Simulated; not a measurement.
# Se2LaNi2, PBEsol +U with spin-orbit coupling: a self-consistent calculation at fixed positions

Program: an electronic-structure code (development build), plane waves with its own PAW datasets. The cell is a known structure type with other elements put in, at an estimated volume. It was generated, and needn't be a real material.

## Input

Lengths are in Å, energies in eV and positions fractional. Keys for the starting density, mixing and convergence are left out.

```yaml
crystal:
  lattice:
    - [0.0, 4.26228386, 0.0]
    - [4.26228386, 0.0, 0.0]
    - [2.13114143, 2.13114143, -5.12282429]
  atoms:
    - { symbol: Se, position: [0.376, 0.376, 0.248] }
    - { symbol: Se, position: [0.624, 0.624, 0.752] }
    - { symbol: La, position: [0.0, 0.0, 0.0] }
    - { symbol: Ni, position: [0.75, 0.25, 0.5], spin: 2, spin_axis: [0.35856, 0.35856, -0.8619] }
    - { symbol: Ni, position: [0.25, 0.75, 0.5], spin: 2, spin_axis: [0.35856, 0.35856, -0.8619] }
kpoints:
  mp_grid: { grid: [5, 5, 4], shift: [0.5, 0.5, 0.0] }
magnetization:
  noncollinear: true
  spin_orbit: true
scf:
  occupations: { method: fermi_dirac }
hamiltonian:
  pseudopotentials: { kind: paw_fr }
  xc: pbesol
  hubbard:
    projectors: all-electron-ortho-atomic
    sites: [{ species: Ni, l: d, u_eff: 5.09 }]
basis:
  ecutwfc: 420
```

## Result

- Free energy: -28625.0688 eV per cell, -5725.0138 eV per atom (its zero depends on the PAW datasets)
- Energy extrapolated to zero smearing: -28625.0343 eV per cell
- Valence electrons: 79
- k-points at the start of the run: 33
- Spin: spinor wavefunctions, with every site's spin moment under 0.01 μB

Electrons near each atom are the smooth valence density's integral over a sphere (radii in Å: Se 1.40, La 1.40, Ni 1.38). The spheres may overlap, only waves up to 11 Å⁻¹ are summed, and the values aren't ionic charges.

| Atom | Electrons |
|---|---|
| Se 1 | 15.21 |
| Se 2 | 15.21 |
| La 3 | 8.13 |
| Ni 4 | 17.72 |
| Ni 5 | 17.72 |

Eigenvalues of the Hubbard occupation matrices (spin and orbital together):

- Ni 4 3d: 0.87 0.87 0.91 0.91 0.91 0.91 0.92 0.92 0.96 0.96
- Ni 5 3d: 0.87 0.87 0.91 0.91 0.91 0.91 0.92 0.92 0.96 0.96

Long-wave Fourier components of the smooth valence density, as its integral over the cell times exp(-iG·r), in electrons:

| h k l | d, Å | Re | Im |
|---|---|---|---|
| 0 0 1 | 5.123 | -24.9 | 0.00 |
| 0 1 0 | 3.935 | -12.0 | 0.00 |
| 1 0 0 | 3.935 | -12.0 | 0.00 |
| 0 1 1 | 3.935 | -12.0 | 0.00 |
| 1 0 1 | 3.935 | -12.0 | 0.00 |
| 1 -1 0 | 3.014 | -1.79 | 0.00 |
| 1 1 1 | 3.014 | -1.78 | 0.00 |
| 0 1 -1 | 2.665 | 17.0 | 0.00 |
| 1 0 -1 | 2.665 | 17.0 | 0.00 |
| 0 1 2 | 2.665 | 17.0 | 0.00 |
| 1 0 2 | 2.665 | 17.0 | 0.00 |
| 1 1 0 | 2.598 | 28.7 | 0.00 |
| 1 -1 1 | 2.598 | 28.7 | 0.00 |
| 1 -1 -1 | 2.598 | 28.7 | 0.00 |

This state isn't known to be the ground state.
